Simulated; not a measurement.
# ReS3, a composed functional: a self-consistent calculation at fixed positions

Program: an electronic-structure code (development build), plane waves with its own PAW datasets. The cell is a known structure type with other elements put in, then strained and with its atoms displaced. It was generated, and needn't be a real material.

## Input

Lengths are in Å, energies in eV and positions fractional. Keys for the starting density, mixing and convergence are left out.

```yaml
crystal:
  lattice:
    - [4.706798, -0.001084, 0.003507]
    - [-0.001084, 4.683152, 0.001459]
    - [0.003507, 0.001459, 4.684116]
  atoms:
    - { symbol: Re, position: [0.02993, 0.068342, 0.002889], spin: 2.0 }
    - { symbol: S, position: [0.500128, 0.009999, 0.016499], spin: 0.0 }
    - { symbol: S, position: [0.018092, 0.517274, 0.04006], spin: 0.0 }
    - { symbol: S, position: [0.995956, 0.984928, 0.522988], spin: 0.0 }
kpoints:
  mp_grid: { grid: [4, 4, 4], shift: [0, 0, 0] }
magnetization:
  spin_polarized: true
scf:
  occupations: { method: fermi_dirac }
hamiltonian:
  pseudopotentials: { kind: paw }
  xc:
    exchange: pbe
    correlation: pbe
    exx: { coeff: 0.437, omega: 0.301 }
basis:
  ecutwfc: 420
```

## Result

- Free energy: -13576.5418 eV per cell, -3394.1355 eV per atom (its zero depends on the PAW datasets)
- Energy extrapolated to zero smearing: -13576.5121 eV per cell
- Valence electrons: 33
- k-points at the start of the run: 36
- Spin: collinear
- Total spin moment of the cell: about 0.9 μB

Electrons near each atom are the smooth valence density's integral over a sphere (radii in Å: Re 1.40, S 1.32). The spheres may overlap, only waves up to 11 Å⁻¹ are summed, and the values aren't ionic charges. The spin moments are the program's own, from other spheres that don't overlap.

| Atom | Electrons | Spin moment, μB |
|---|---|---|
| Re 1 | 13.83 | 0.45 |
| S 2 | 5.39 | 0.02 |
| S 3 | 5.47 | 0.02 |
| S 4 | 5.37 | 0.04 |

Long-wave Fourier components of the smooth valence density, as its integral over the cell times exp(-iG·r), in electrons:

| h k l | d, Å | Re | Im |
|---|---|---|---|
| 1 0 0 | 4.707 | 15.2 | -2.51 |
| 0 0 1 | 4.684 | 15.3 | -1.03 |
| 0 1 0 | 4.683 | 14.5 | -4.19 |
| 1 0 1 | 3.323 | 5.46 | -2.24 |
| 1 -1 0 | 3.321 | 5.65 | 1.81 |
| 1 1 0 | 3.319 | 4.23 | -4.12 |
| 1 0 -1 | 3.318 | 5.69 | -2.05 |
| 0 1 1 | 3.313 | 5.11 | -3.23 |
| 0 1 -1 | 3.311 | 5.20 | -4.70 |
| 1 1 1 | 2.710 | -0.34 | -3.06 |
| 1 -1 1 | 2.710 | 0.78 | 2.76 |
| 1 -1 -1 | 2.708 | 0.71 | 0.84 |
| 1 1 -1 | 2.706 | -0.35 | -4.97 |
| 2 0 0 | 2.353 | 9.83 | -2.43 |

This state isn't known to be the ground state.
